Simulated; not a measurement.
# B2Lu, HSE06: a self-consistent calculation at fixed positions

Program: an electronic-structure code (development build), plane waves with its own PAW datasets. The cell is strained, with displaced atoms. It was generated, and needn't be a real material.

## Input

Lengths are in Å, energies in eV and positions fractional. Keys for the starting density, mixing and convergence are left out.

```yaml
crystal:
  lattice:
    - [3.215973, -0.022296, -0.068154]
    - [-1.627295, 2.783513, 0.045558]
    - [-0.077858, 0.015145, 3.73417]
  atoms:
    - { symbol: B, position: [0.378414, 0.617001, 0.561875] }
    - { symbol: B, position: [0.627454, 0.251441, 0.580051] }
    - { symbol: Lu, position: [0.042346, 0.958296, 0.949585] }
kpoints:
  mp_grid: { grid: [4, 4, 3], shift: [0, 0, 0] }
magnetization:
  spin_polarized: false
scf:
  occupations: { method: fermi_dirac }
hamiltonian:
  pseudopotentials: { kind: paw }
  xc: hse06
basis:
  ecutwfc: 420
```

## Result

The hybrid ran on the mesh above. Its free energy and density were then corrected to a 6×6×5 mesh, by adding the change that a PBE run showed between the two meshes.

- Free energy: -15044.7835 eV per cell, -5014.9278 eV per atom (its zero depends on the PAW datasets)
- Valence electrons: 31
- k-points at the start of the run: 26
- Spin: not polarised

Electrons near each atom are the smooth valence density's integral over a sphere (radii in Å: B 1.15, Lu 1.40). The spheres may overlap, only waves up to 11 Å⁻¹ are summed, and the values aren't ionic charges.

| Atom | Electrons |
|---|---|
| B 1 | 3.24 |
| B 2 | 3.30 |
| Lu 3 | 23.51 |

Long-wave Fourier components of the smooth valence density, as the integral over the cell of the density times exp(-iG·r), in electrons:

| h k l | d, Å | Re | Im |
|---|---|---|---|
| 0 0 1 | 3.732 | 15.0 | 7.74 |
| 1 -1 0 | 2.797 | 13.4 | -7.94 |
| 0 1 0 | 2.772 | 14.9 | 3.82 |
| 1 0 0 | 2.764 | 14.0 | -4.28 |
| 1 -1 -1 | 2.283 | 9.90 | -10.6 |
| 1 0 -1 | 2.256 | 12.8 | -7.18 |
| 0 1 1 | 2.234 | 12.4 | 7.56 |
| 0 1 -1 | 2.217 | 14.1 | -0.30 |
| 1 -1 1 | 2.196 | 13.8 | -3.37 |
| 1 0 1 | 2.188 | 14.5 | 0.20 |
| 0 0 2 | 1.866 | 9.68 | 6.29 |
| 1 -2 0 | 1.612 | 6.82 | -6.91 |
| 2 -1 0 | 1.607 | 6.81 | -6.87 |
| 1 1 0 | 1.593 | 9.53 | 0.03 |

This state isn't known to be the ground state.
